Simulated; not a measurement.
# TeSn, PBEsol with spin-orbit coupling: a self-consistent calculation at fixed positions

Program: an electronic-structure code (development build), plane waves with its own PAW datasets. The cell is strained, with displaced atoms. It was generated, and needn't be a real material.

## Input

Lengths are in Å, energies in eV and positions fractional. Keys for the starting density, mixing and convergence are left out.

```yaml
crystal:
  lattice:
    - [-0.060326, 3.173832, 3.123995]
    - [2.949053, -0.040436, 3.104105]
    - [2.946203, 3.151092, -0.037586]
  atoms:
    - { symbol: Te, position: [0.50232, 0.433132, 0.466668] }
    - { symbol: Sn, position: [0.968944, 0.975518, 0.043259] }
kpoints:
  mp_grid: { grid: [5, 5, 5], shift: [0.5, 0.5, 0.5] }
magnetization:
  noncollinear: true
  spin_orbit: true
scf:
  occupations: { method: fermi_dirac }
hamiltonian:
  pseudopotentials: { kind: paw_fr }
  xc: pbesol
basis:
  ecutwfc: 420
```

## Result

- Free energy: -12856.2673 eV per cell, -6428.1337 eV per atom (its zero depends on the PAW datasets)
- Energy extrapolated to zero smearing: -12856.2660 eV per cell
- Valence electrons: 30
- k-points at the start of the run: 63
- Spin: spinor wavefunctions, with every site's spin moment under 0.01 μB

Electrons near each atom are the smooth valence density's integral over a sphere (radii in Å: Te 1.40, Sn 1.40). The spheres may overlap, only waves up to 11 Å⁻¹ are summed, and the values aren't ionic charges.

| Atom | Electrons |
|---|---|
| Te 1 | 14.17 |
| Sn 2 | 12.21 |

Long-wave Fourier components of the smooth valence density, as its integral over the cell times exp(-iG·r), in electrons:

| h k l | d, Å | Re | Im |
|---|---|---|---|
| 1 0 0 | 3.614 | -1.67 | 1.96 |
| 0 1 0 | 3.580 | -0.65 | -2.96 |
| 0 0 1 | 3.577 | -1.57 | -4.71 |
| 1 1 1 | 3.518 | 0.46 | -5.41 |
| 1 0 1 | 3.182 | 18.2 | 1.27 |
| 1 1 0 | 3.132 | 16.9 | 6.73 |
| 0 1 1 | 2.977 | 15.5 | 4.62 |
| 0 1 -1 | 2.239 | 12.3 | 3.94 |
| 2 1 1 | 2.226 | 11.4 | 5.49 |
| 1 -1 0 | 2.197 | 12.0 | -2.61 |
| 1 0 -1 | 2.179 | 11.7 | 1.11 |
| 1 1 2 | 2.152 | 10.1 | 3.72 |
| 1 2 1 | 2.138 | 8.83 | 6.90 |
| 2 0 1 | 1.916 | -0.64 | -0.37 |

This state isn't known to be the ground state.
